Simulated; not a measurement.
# B9Bi3O18, LDA: a self-consistent calculation at fixed positions

Program: an electronic-structure code (development build), plane waves with its own PAW datasets. The cell is a slab in vacuum. It was generated, and needn't be a real material.

## Input

Lengths are in Å, energies in eV and positions fractional. Keys for the starting density, mixing and convergence are left out.

```yaml
crystal:
  lattice:
    - [4.319025, 0.0, 0.0]
    - [1.433585, -6.311315, 0.0]
    - [0.0, 0.0, 20.500893]
  atoms:
    - { symbol: B, position: [0.863028, 0.532956, 0.088388] }
    - { symbol: B, position: [0.140763, 0.638149, 0.280317] }
    - { symbol: B, position: [0.423654, 0.769778, 0.480872] }
    - { symbol: B, position: [0.404897, 0.339374, 0.06766] }
    - { symbol: B, position: [0.731342, 0.425703, 0.270848] }
    - { symbol: B, position: [0.036801, 0.555064, 0.465151] }
    - { symbol: B, position: [0.068657, 0.776572, 0.164721] }
    - { symbol: B, position: [0.347109, 0.878239, 0.362422] }
    - { symbol: B, position: [0.683726, 0.951537, 0.553874] }
    - { symbol: Bi, position: [0.032448, 0.018276, 0.031966] }
    - { symbol: Bi, position: [0.343783, 0.107426, 0.22753] }
    - { symbol: Bi, position: [0.653998, 0.213567, 0.419361] }
    - { symbol: O, position: [0.513508, 0.49384, 0.087396] }
    - { symbol: O, position: [0.828823, 0.593313, 0.285401] }
    - { symbol: O, position: [0.175693, 0.699406, 0.484703] }
    - { symbol: O, position: [0.921562, 0.608274, 0.148021] }
    - { symbol: O, position: [0.244098, 0.731117, 0.338729] }
    - { symbol: O, position: [0.525777, 0.83607, 0.540116] }
    - { symbol: O, position: [0.551153, 0.147002, 0.054647] }
    - { symbol: O, position: [0.866927, 0.259386, 0.243998] }
    - { symbol: O, position: [0.164208, 0.363586, 0.436141] }
    - { symbol: O, position: [0.138441, 0.932724, 0.127796] }
    - { symbol: O, position: [0.427162, 0.046006, 0.32303] }
    - { symbol: O, position: [0.705898, 0.13548, 0.51902] }
    - { symbol: O, position: [0.830362, 0.691828, 0.037264] }
    - { symbol: O, position: [0.143085, 0.801771, 0.228689] }
    - { symbol: O, position: [0.45354, 0.90933, 0.426927] }
    - { symbol: O, position: [0.072053, 0.343756, 0.072192] }
    - { symbol: O, position: [0.390365, 0.446685, 0.262248] }
    - { symbol: O, position: [0.696566, 0.569763, 0.462296] }
kpoints:
  mp_grid: { grid: [4, 3, 1], shift: [0.0, 0.0, 0.0] }
magnetization:
  spin_polarized: false
scf:
  occupations: { method: fermi_dirac }
  lower_state_search: "off"
hamiltonian:
  pseudopotentials: { kind: paw }
  xc: lda
basis:
  ecutwfc: 420
```

## Result

- Free energy: -47610.7481 eV per cell, -1587.0249 eV per atom (its zero depends on the PAW datasets)
- Energy extrapolated to zero smearing: -47610.6498 eV per cell
- Valence electrons: 180
- k-points at the start of the run: 7
- Spin: not polarised

Electrons near each atom are the smooth valence density's integral over a sphere (radii in Å: B 1.15, Bi 1.40, O 0.95). The spheres may overlap, only waves up to 11 Å⁻¹ are summed, and the values aren't ionic charges.

| Atom | Electrons |
|---|---|
| B 1 | 5.50 |
| B 2 | 4.97 |
| B 3 | 5.98 |
| B 4 | 6.07 |
| B 5 | 6.16 |
| B 6 | 5.45 |
| B 7 | 5.28 |
| B 8 | 5.50 |
| B 9 | 5.18 |
| Bi 10 | 12.78 |
| Bi 11 | 12.86 |
| Bi 12 | 12.71 |
| O 13 | 6.00 |
| O 14 | 6.06 |
| O 15 | 6.24 |
| O 16 | 6.00 |
| O 17 | 6.10 |
| O 18 | 6.22 |
| O 19 | 5.94 |
| O 20 | 6.01 |
| O 21 | 5.83 |
| O 22 | 5.89 |
| O 23 | 5.84 |
| O 24 | 5.77 |
| O 25 | 5.66 |
| O 26 | 5.99 |
| O 27 | 5.97 |
| O 28 | 6.02 |
| O 29 | 5.92 |
| O 30 | 5.86 |

Long-wave Fourier components of the smooth valence density, as the integral over the cell of the density times exp(-iG·r), in electrons:

| h k l | d, Å | Re | Im |
|---|---|---|---|
| 0 0 1 | 20.501 | -12.2 | -95.0 |
| 0 0 2 | 10.250 | 25.2 | -7.92 |
| 0 0 3 | 6.834 | -9.20 | -25.1 |
| 0 1 0 | 6.311 | 10.2 | -0.48 |
| 0 1 1 | 6.032 | -3.05 | -4.81 |
| 0 1 -1 | 6.032 | 4.70 | -6.76 |
| 0 1 2 | 5.374 | 10.1 | -0.40 |
| 0 1 -2 | 5.374 | 3.78 | 3.80 |
| 0 0 4 | 5.125 | 33.2 | -14.5 |
| 0 1 3 | 4.636 | -1.05 | -0.85 |
| 0 1 -3 | 4.636 | 11.9 | -12.0 |
| 1 0 0 | 4.212 | -3.45 | -6.51 |
| 1 0 1 | 4.126 | 13.6 | -5.78 |
| 1 0 -1 | 4.126 | 42.3 | -3.88 |

This state isn't known to be the ground state.
